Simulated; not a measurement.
# CAsO4, PBE0: a self-consistent calculation at fixed positions

Program: an electronic-structure code (development build), plane waves with its own PAW datasets. The cell is a known structure type with other elements put in, then strained and with its atoms displaced. It was generated, and needn't be a real material.

## Input

Lengths are in Å, energies in eV and positions fractional. Keys for the starting density, mixing and convergence are left out.

```yaml
crystal:
  lattice:
    - [-2.328132, 2.495245, 3.367122]
    - [2.358055, -2.417778, 3.332037]
    - [2.335864, 2.425511, -3.309956]
  atoms:
    - { symbol: C, position: [0.011028, 0.996256, 0.005024] }
    - { symbol: As, position: [0.259625, 0.75337, 0.512218] }
    - { symbol: O, position: [0.377257, 0.330176, 0.481337] }
    - { symbol: O, position: [0.64691, 0.13861, 0.029149] }
    - { symbol: O, position: [0.846477, 0.895662, 0.504057] }
    - { symbol: O, position: [0.111153, 0.597555, 0.958333] }
kpoints:
  mp_grid: { grid: [3, 3, 3], shift: [0, 0, 0] }
magnetization:
  spin_polarized: false
scf:
  occupations: { method: methfessel_paxton, width: 0.1296 }
hamiltonian:
  pseudopotentials: { kind: paw }
  xc: pbe0
basis:
  ecutwfc: 420
```

## Result

The hybrid ran on the mesh above. Its free energy and density were then corrected to a 5×5×5 mesh, by adding the change that a PBE run showed between the two meshes.

- Free energy: -7361.2413 eV per cell, -1226.8736 eV per atom (its zero depends on the PAW datasets)
- Valence electrons: 43
- k-points at the start of the run: 14
- Spin: not polarised

Electrons near each atom are the smooth valence density's integral over a sphere (radii in Å: C 1.06, As 1.40, O 0.95). The spheres may overlap, only waves up to 11 Å⁻¹ are summed, and the values aren't ionic charges.

| Atom | Electrons |
|---|---|
| C 1 | 3.05 |
| As 2 | 13.89 |
| O 3 | 5.41 |
| O 4 | 5.42 |
| O 5 | 5.37 |
| O 6 | 5.39 |

Long-wave Fourier components of the smooth valence density, as its integral over the cell times exp(-iG·r), in electrons:

| h k l | d, Å | Re | Im |
|---|---|---|---|
| 1 0 0 | 4.010 | 1.94 | -10.0 |
| 0 1 -1 | 3.922 | 2.79 | -9.44 |
| 0 1 0 | 3.860 | 3.37 | 8.88 |
| 1 0 -1 | 3.827 | 2.64 | 9.10 |
| 0 0 1 | 3.401 | -8.50 | 0.67 |
| 1 -1 0 | 3.391 | -8.76 | 0.89 |
| 1 1 -1 | 3.349 | -6.97 | 0.07 |
| 1 -1 1 | 2.460 | -4.68 | -1.33 |
| 1 1 0 | 2.414 | 8.65 | 13.5 |
| 2 0 -1 | 2.394 | 10.0 | -14.6 |
| 0 2 -1 | 2.372 | 10.9 | -13.5 |
| 1 1 -2 | 2.360 | 9.65 | 14.7 |
| 1 -1 -1 | 2.347 | -3.92 | 1.25 |
| 1 0 1 | 2.090 | 3.48 | 8.81 |

This state isn't known to be the ground state.
